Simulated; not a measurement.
# Pd2H8Rb6C2Pt, a composed functional: a self-consistent calculation at fixed positions

Program: an electronic-structure code (development build), plane waves with its own PAW datasets. The cell is a stack of two films. It was generated, and needn't be a real material.

## Input

Lengths are in Å, energies in eV and positions fractional. Keys for the starting density, mixing and convergence are left out.

```yaml
crystal:
  lattice:
    - [5.529273, 0.245384, -0.24291]
    - [0.242221, 5.785916, -0.144744]
    - [-0.601276, -0.362964, 14.320794]
  atoms:
    - { symbol: Pd, position: [0.230584, 0.981688, 0.405397] }
    - { symbol: Pd, position: [0.71099, 0.483101, 0.064416] }
    - { symbol: H, position: [0.427998, 0.176605, 0.401065] }
    - { symbol: H, position: [0.512204, 0.680612, 0.059203] }
    - { symbol: H, position: [0.0361, 0.79449, 0.408567] }
    - { symbol: H, position: [0.917633, 0.279881, 0.06645] }
    - { symbol: H, position: [0.199325, 0.977369, 0.533041] }
    - { symbol: H, position: [0.725505, 0.481532, 0.19802] }
    - { symbol: H, position: [0.726471, 0.473424, 0.606876] }
    - { symbol: H, position: [0.229803, 0.957494, 0.265648] }
    - { symbol: Rb, position: [0.216494, 0.490352, 0.575219] }
    - { symbol: Rb, position: [0.221394, 0.473727, 0.229613] }
    - { symbol: Rb, position: [0.714257, 0.972526, 0.572397] }
    - { symbol: Rb, position: [0.728045, 0.976027, 0.230135] }
    - { symbol: C, position: [0.094966, 0.381364, 0.942154] }
    - { symbol: C, position: [0.080854, 0.62207, 0.944284] }
    - { symbol: Pt, position: [0.090531, 0.99639, 0.948452] }
    - { symbol: Rb, position: [0.07829, 0.268071, 0.739638] }
    - { symbol: Rb, position: [0.596761, 0.732644, 0.837124] }
kpoints:
  mp_grid: { grid: [3, 3, 2], shift: [0.0, 0.0, 0.0] }
magnetization:
  spin_polarized: false
scf:
  occupations: { method: cold, width: 0.2308 }
  lower_state_search: "off"
hamiltonian:
  pseudopotentials: { kind: paw }
  xc: { exchange: { b88: 0.57, rpbe: 0.43 }, correlation: pbesol }
total_charge: -2
basis:
  ecutwfc: 420
```

## Result

- Free energy: -46885.4873 eV per cell, -2467.6572 eV per atom (its zero depends on the PAW datasets)
- Energy extrapolated to zero smearing: -46885.4735 eV per cell
- Valence electrons: 126
- k-points at the start of the run: 10
- Spin: not polarised

Electrons near each atom are the smooth valence density's integral over a sphere (radii in Å: Pd 1.40, H 0.66, Rb 1.40, C 1.06, Pt 1.40). The spheres may overlap, only waves up to 11 Å⁻¹ are summed, and the values aren't ionic charges.

| Atom | Electrons |
|---|---|
| Pd 1 | 17.51 |
| Pd 2 | 17.52 |
| H 3 | 0.69 |
| H 4 | 0.76 |
| H 5 | 0.71 |
| H 6 | 0.71 |
| H 7 | 0.62 |
| H 8 | 0.61 |
| H 9 | 0.62 |
| H 10 | 0.62 |
| Rb 11 | 7.52 |
| Rb 12 | 7.49 |
| Rb 13 | 7.51 |
| Rb 14 | 7.49 |
| C 15 | 3.87 |
| C 16 | 3.89 |
| Pt 17 | 16.87 |
| Rb 18 | 7.54 |
| Rb 19 | 7.49 |

Long-wave Fourier components of the smooth valence density, as its integral over the cell times exp(-iG·r), in electrons:

| h k l | d, Å | Re | Im |
|---|---|---|---|
| 0 0 1 | 14.270 | 15.1 | -4.95 |
| 0 0 2 | 7.135 | 21.4 | 6.64 |
| 0 1 0 | 5.765 | 9.21 | 1.45 |
| 1 0 0 | 5.500 | 17.6 | -11.7 |
| 0 1 -1 | 5.430 | -20.2 | 2.07 |
| 1 0 -1 | 5.281 | 8.41 | 11.7 |
| 0 1 1 | 5.264 | -18.2 | -0.97 |
| 1 0 1 | 4.995 | 9.44 | 26.2 |
| 0 0 3 | 4.756 | 8.14 | 6.78 |
| 0 1 -2 | 4.586 | 13.7 | -28.5 |
| 1 0 -2 | 4.541 | -20.9 | -13.4 |
| 0 1 2 | 4.389 | -4.13 | 35.2 |
| 1 0 2 | 4.192 | 37.0 | 6.97 |
| 1 1 0 | 4.155 | 4.43 | -23.8 |

This state isn't known to be the ground state.
